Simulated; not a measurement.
# Lu2O2Al, r2SCAN with spin-orbit coupling: a self-consistent calculation at fixed positions

Program: an electronic-structure code (development build), plane waves with its own PAW datasets. The cell is a known structure type with other elements put in, at an estimated volume. It was generated, and needn't be a real material.

## Input

Lengths are in Å, energies in eV and positions fractional. Keys for the starting density, mixing and convergence are left out.

```yaml
crystal:
  lattice:
    - [0.0, 0.0, 3.792681]
    - [3.988903, -2.683599, 1.89634]
    - [3.988903, 2.683599, -1.89634]
  atoms:
    - { symbol: Lu, position: [0.5, 0.71113, 0.71113] }
    - { symbol: Lu, position: [0.5, 0.28887, 0.28887] }
    - { symbol: O, position: [0.7893, 0.7107, 0.2893] }
    - { symbol: O, position: [0.2107, 0.2893, 0.7107] }
    - { symbol: Al, position: [0.0, 0.0, 0.0] }
kpoints:
  mp_grid: { grid: [6, 4, 4], shift: [0.0, 0.5, 0.5] }
magnetization:
  noncollinear: true
  spin_orbit: true
scf:
  occupations: { method: fermi_dirac, width: 0.0498 }
hamiltonian:
  pseudopotentials: { kind: paw_fr }
  xc: r2scan
basis:
  ecutwfc: 500
```

## Result

- Free energy: -31116.2573 eV per cell, -6223.2515 eV per atom (its zero depends on the PAW datasets)
- Energy extrapolated to zero smearing: -31116.2510 eV per cell
- Valence electrons: 65
- k-points at the start of the run: 32
- Spin: spinor wavefunctions, with every site's spin moment under 0.01 μB

Electrons near each atom are the smooth valence density's integral over a sphere (radii in Å: Lu 1.40, O 0.95, Al 1.40). The spheres may overlap, only waves up to 11 Å⁻¹ are summed, and the values aren't ionic charges.

| Atom | Electrons |
|---|---|
| Lu 1 | 22.77 |
| Lu 2 | 22.77 |
| O 3 | 5.52 |
| O 4 | 5.52 |
| Al 5 | 2.06 |

Long-wave Fourier components of the smooth valence density, as its integral over the cell times exp(-iG·r), in electrons:

| h k l | d, Å | Re | Im |
|---|---|---|---|
| 0 0 1 | 4.453 | -11.0 | 0.00 |
| 0 1 0 | 4.453 | -11.0 | 0.00 |
| 0 1 1 | 3.989 | -23.5 | 0.00 |
| 1 0 -1 | 3.425 | 0.08 | 0.00 |
| 1 1 0 | 3.425 | 0.08 | 0.00 |
| 1 0 0 | 3.097 | -31.8 | 0.00 |
| 1 1 -1 | 3.097 | -31.8 | 0.00 |
| 0 1 -1 | 2.684 | 25.0 | 0.00 |
| 1 0 -2 | 2.446 | 28.4 | 0.00 |
| 1 1 1 | 2.446 | 28.3 | 0.00 |
| 1 2 0 | 2.446 | 28.4 | 0.00 |
| 1 -1 -1 | 2.446 | 28.3 | 0.00 |
| 0 2 1 | 2.383 | 17.7 | 0.00 |
| 0 1 2 | 2.383 | 17.7 | 0.00 |

This state isn't known to be the ground state.
